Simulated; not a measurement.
# Zr2TiO3, a composed functional: a self-consistent calculation at fixed positions

Program: an electronic-structure code (development build), plane waves with its own PAW datasets. The cell is a known structure type with other elements put in, at an estimated volume. It was generated, and needn't be a real material.

## Input

Lengths are in Å, energies in eV and positions fractional. Keys for the starting density, mixing and convergence are left out.

```yaml
crystal:
  lattice:
    - [2.762508, 4.784804, 0.0]
    - [-2.762508, 4.784804, 0.0]
    - [0.0, 0.0, 3.715187]
  atoms:
    - { symbol: Zr, position: [0.3333, 0.3334, 0.5] }
    - { symbol: Zr, position: [0.6666, 0.6667, 0.5] }
    - { symbol: Ti, position: [0.0, 0.0, 0.0] }
    - { symbol: O, position: [0.5, 0.5, 0.0] }
    - { symbol: O, position: [0.5, 0.0, 0.0] }
    - { symbol: O, position: [0.0, 0.5, 0.0] }
kpoints:
  mp_grid: { grid: [2, 2, 3], shift: [0, 0, 0] }
magnetization:
  spin_polarized: false
scf:
  occupations: { method: fermi_dirac }
hamiltonian:
  pseudopotentials: { kind: paw }
  xc: { preset: r2scan0, exx: 0.251 }
basis:
  ecutwfc: 500
```

## Result

The hybrid ran on the mesh above. Its free energy and density were then corrected to a 4×4×5 mesh, by adding the change that an r2SCAN run showed between the two meshes.

- Free energy: -12598.9051 eV per cell, -2099.8175 eV per atom (its zero depends on the PAW datasets)
- Valence electrons: 54
- k-points at the start of the run: 6
- Spin: not polarised

Electrons near each atom are the smooth valence density's integral over a sphere (radii in Å: Zr 1.40, Ti 1.40, O 0.95). The spheres may overlap, only waves up to 11 Å⁻¹ are summed, and the values aren't ionic charges.

| Atom | Electrons |
|---|---|
| Zr 1 | 9.61 |
| Zr 2 | 9.61 |
| Ti 3 | 10.15 |
| O 4 | 5.63 |
| O 5 | 5.63 |
| O 6 | 5.63 |

Long-wave Fourier components of the smooth valence density, as its integral over the cell times exp(-iG·r), in electrons:

| h k l | d, Å | Re | Im |
|---|---|---|---|
| 0 1 0 | 4.785 | -4.48 | 0.00 |
| 1 0 0 | 4.785 | -4.48 | 0.00 |
| 1 1 0 | 4.785 | -4.48 | 0.00 |
| 0 0 1 | 3.715 | 8.75 | 0.00 |
| 0 1 1 | 2.934 | 7.96 | 0.00 |
| 0 1 -1 | 2.934 | 7.96 | 0.00 |
| 1 0 1 | 2.934 | 7.96 | 0.00 |
| 1 0 -1 | 2.934 | 7.96 | 0.00 |
| 1 1 1 | 2.934 | 7.96 | 0.00 |
| 1 1 -1 | 2.934 | 7.96 | 0.00 |
| 1 -1 0 | 2.763 | 12.9 | 0.01 |
| 1 2 0 | 2.763 | 12.9 | 0.00 |
| 2 1 0 | 2.763 | 12.9 | 0.00 |
| 0 2 0 | 2.392 | 12.8 | 0.00 |

This state isn't known to be the ground state.
